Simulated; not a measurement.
# Rh5Y, r2SCAN: a self-consistent calculation at fixed positions

Program: an electronic-structure code (development build), plane waves with its own PAW datasets. The cell is a known structure type with other elements put in, at an estimated volume. It was generated, and needn't be a real material.

## Input

Lengths are in Å, energies in eV and positions fractional. Keys for the starting density, mixing and convergence are left out.

```yaml
crystal:
  lattice:
    - [2.48620115, 4.30622221, 0.0]
    - [-2.48620115, 4.30622221, 0.0]
    - [0.0, 0.0, 4.14536947]
  atoms:
    - { symbol: Rh, position: [0.5, 0.5, 0.5] }
    - { symbol: Rh, position: [0.5, 0.0, 0.5] }
    - { symbol: Rh, position: [0.0, 0.5, 0.5] }
    - { symbol: "Y", position: [0.0, 0.0, 0.0] }
    - { symbol: Rh, position: [0.3333, 0.3334, 0.0] }
    - { symbol: Rh, position: [0.6666, 0.6667, 0.0] }
kpoints:
  mp_grid: { grid: [4, 4, 4], shift: [0.0, 0.0, 0.0] }
magnetization:
  spin_polarized: false
scf:
  occupations: { method: methfessel_paxton, width: 0.0147 }
  lower_state_search: "off"
hamiltonian:
  pseudopotentials: { kind: paw }
  xc: r2scan
basis:
  ecutwfc: 500
```

## Result

- Free energy: -35937.0708 eV per cell, -5989.5118 eV per atom (its zero depends on the PAW datasets)
- Energy extrapolated to zero smearing: -35937.0709 eV per cell
- Valence electrons: 96
- k-points at the start of the run: 21
- Spin: not polarised

Electrons near each atom are the smooth valence density's integral over a sphere (radii in Å: Rh 1.40, Y 1.40). The spheres may overlap, only waves up to 11 Å⁻¹ are summed, and the values aren't ionic charges.

| Atom | Electrons |
|---|---|
| Rh 1 | 16.84 |
| Rh 2 | 16.85 |
| Rh 3 | 16.85 |
| Y 4 | 8.98 |
| Rh 5 | 16.78 |
| Rh 6 | 16.78 |

Long-wave Fourier components of the smooth valence density, as its integral over the cell times exp(-iG·r), in electrons:

| h k l | d, Å | Re | Im |
|---|---|---|---|
| 0 1 0 | 4.306 | -19.5 | 0.00 |
| 1 0 0 | 4.306 | -19.5 | 0.00 |
| 1 1 0 | 4.306 | -19.5 | 0.00 |
| 0 0 1 | 4.145 | -5.92 | 0.00 |
| 0 1 1 | 2.986 | 5.14 | 0.00 |
| 0 1 -1 | 2.986 | 5.14 | 0.00 |
| 1 0 1 | 2.986 | 5.14 | 0.00 |
| 1 0 -1 | 2.986 | 5.14 | 0.00 |
| 1 1 1 | 2.986 | 5.15 | 0.00 |
| 1 1 -1 | 2.986 | 5.15 | 0.00 |
| 1 -1 0 | 2.486 | 12.8 | 0.01 |
| 1 2 0 | 2.486 | 12.8 | -0.01 |
| 2 1 0 | 2.486 | 12.8 | 0.01 |
| 0 2 0 | 2.153 | 18.0 | 0.00 |

This state isn't known to be the ground state.
